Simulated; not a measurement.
# Au2Sb4La2, r2SCAN: a self-consistent calculation at fixed positions

Program: an electronic-structure code (development build), plane waves with its own PAW datasets. The cell is strained, with displaced atoms. It was generated, and needn't be a real material.

## Input

Lengths are in Å, energies in eV and positions fractional. Keys for the starting density, mixing and convergence are left out.

```yaml
crystal:
  lattice:
    - [4.416199, -0.02997, -0.00343]
    - [-0.02997, 4.288985, 0.049536]
    - [-0.008066, 0.116491, 10.448408]
  atoms:
    - { symbol: Au, position: [0.659718, 0.187825, 0.013426] }
    - { symbol: Au, position: [0.227916, 0.771269, 0.014802] }
    - { symbol: Sb, position: [0.184925, 0.258306, 0.196808] }
    - { symbol: Sb, position: [0.753398, 0.839179, 0.819412] }
    - { symbol: La, position: [0.254473, 0.323211, 0.76087] }
    - { symbol: La, position: [0.718314, 0.798694, 0.279841] }
    - { symbol: Sb, position: [0.78883, 0.165129, 0.489009] }
    - { symbol: Sb, position: [0.228808, 0.700424, 0.502589] }
kpoints:
  mp_grid: { grid: [4, 4, 2], shift: [0.0, 0.0, 0.0] }
magnetization:
  spin_polarized: false
scf:
  occupations: { method: fermi_dirac, width: 0.0332 }
  lower_state_search: "off"
hamiltonian:
  pseudopotentials: { kind: paw }
  xc: r2scan
basis:
  ecutwfc: 500
```

## Result

- Free energy: -64857.3544 eV per cell, -8107.1693 eV per atom (its zero depends on the PAW datasets)
- Energy extrapolated to zero smearing: -64857.3528 eV per cell
- Valence electrons: 120
- k-points at the start of the run: 20
- Spin: not polarised

Electrons near each atom are the smooth valence density's integral over a sphere (radii in Å: Au 1.40, Sb 1.40, La 1.40). The spheres may overlap, only waves up to 11 Å⁻¹ are summed, and the values aren't ionic charges.

| Atom | Electrons |
|---|---|
| Au 1 | 17.99 |
| Au 2 | 17.92 |
| Sb 3 | 13.26 |
| Sb 4 | 13.32 |
| La 5 | 8.26 |
| La 6 | 8.40 |
| Sb 7 | 13.27 |
| Sb 8 | 13.22 |

Long-wave Fourier components of the smooth valence density, as its integral over the cell times exp(-iG·r), in electrons:

| h k l | d, Å | Re | Im |
|---|---|---|---|
| 0 0 1 | 10.446 | 17.3 | -4.38 |
| 0 0 2 | 5.223 | 23.9 | 1.26 |
| 1 0 0 | 4.416 | 1.60 | -1.57 |
| 0 1 0 | 4.288 | 14.4 | 0.75 |
| 1 0 -1 | 4.069 | -1.08 | 0.53 |
| 1 0 1 | 4.066 | -15.1 | -4.68 |
| 0 1 1 | 3.999 | -1.49 | -0.89 |
| 0 1 -1 | 3.936 | 15.2 | -1.43 |
| 0 0 3 | 3.482 | -10.5 | -6.36 |
| 1 0 -2 | 3.374 | 12.6 | 0.50 |
| 1 0 2 | 3.370 | -19.9 | -2.54 |
| 0 1 2 | 3.352 | -5.34 | 8.27 |
| 0 1 -2 | 3.278 | 17.4 | -0.11 |
| 1 -1 0 | 3.098 | -15.6 | 15.3 |

This state isn't known to be the ground state.
